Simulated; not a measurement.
# Ge2Ba2, HSE06: a self-consistent calculation at fixed positions

Program: an electronic-structure code (development build), plane waves with its own PAW datasets. The cell is a known structure type with other elements put in, at an estimated volume. It was generated, and needn't be a real material.

## Input

Lengths are in Å, energies in eV and positions fractional. Keys for the starting density, mixing and convergence are left out.

```yaml
crystal:
  lattice:
    - [5.048214, 0.0, 0.0]
    - [2.524107, -6.00922, 0.0]
    - [0.0, 0.0, -4.097914]
  atoms:
    - { symbol: Ge, position: [0.558, 0.884, 0.25] }
    - { symbol: Ge, position: [0.442, 0.116, 0.75] }
    - { symbol: Ba, position: [0.858, 0.284, 0.25] }
    - { symbol: Ba, position: [0.142, 0.716, 0.75] }
kpoints:
  mp_grid: { grid: [2, 2, 3], shift: [0, 0, 0] }
magnetization:
  spin_polarized: false
scf:
  occupations: { method: methfessel_paxton, width: 0.088 }
hamiltonian:
  pseudopotentials: { kind: paw }
  xc: hse06
basis:
  ecutwfc: 420
```

## Result

The hybrid ran on the mesh above. Its free energy and density were then corrected to a 4×3×5 mesh, by adding the change that a PBE run showed between the two meshes.

- Free energy: -20502.8624 eV per cell, -5125.7156 eV per atom (its zero depends on the PAW datasets)
- Valence electrons: 48
- k-points at the start of the run: 6
- Spin: not polarised

Electrons near each atom are the smooth valence density's integral over a sphere (radii in Å: Ge 1.40, Ba 1.40). The spheres may overlap, only waves up to 11 Å⁻¹ are summed, and the values aren't ionic charges.

| Atom | Electrons |
|---|---|
| Ge 1 | 13.01 |
| Ge 2 | 13.01 |
| Ba 3 | 7.41 |
| Ba 4 | 7.41 |

Long-wave Fourier components of the smooth valence density, as its integral over the cell times exp(-iG·r), in electrons:

| h k l | d, Å | Re | Im |
|---|---|---|---|
| 0 1 0 | 6.009 | 15.9 | 0.00 |
| 1 0 0 | 4.654 | -14.4 | 0.00 |
| 1 1 0 | 4.654 | -14.4 | 0.00 |
| 0 1 1 | 3.386 | 5.94 | 0.00 |
| 0 1 -1 | 3.386 | -5.94 | 0.00 |
| 1 2 0 | 3.138 | -15.7 | 0.00 |
| 1 -1 0 | 3.138 | -15.7 | 0.00 |
| 1 0 1 | 3.076 | 12.7 | 0.00 |
| 1 0 -1 | 3.076 | -12.7 | 0.00 |
| 1 1 1 | 3.076 | -12.7 | 0.00 |
| 1 1 -1 | 3.076 | 12.7 | 0.00 |
| 0 2 0 | 3.005 | -4.39 | 0.00 |
| 2 1 0 | 2.524 | 21.7 | 0.00 |
| 1 2 1 | 2.491 | -17.1 | 0.00 |

This state isn't known to be the ground state.
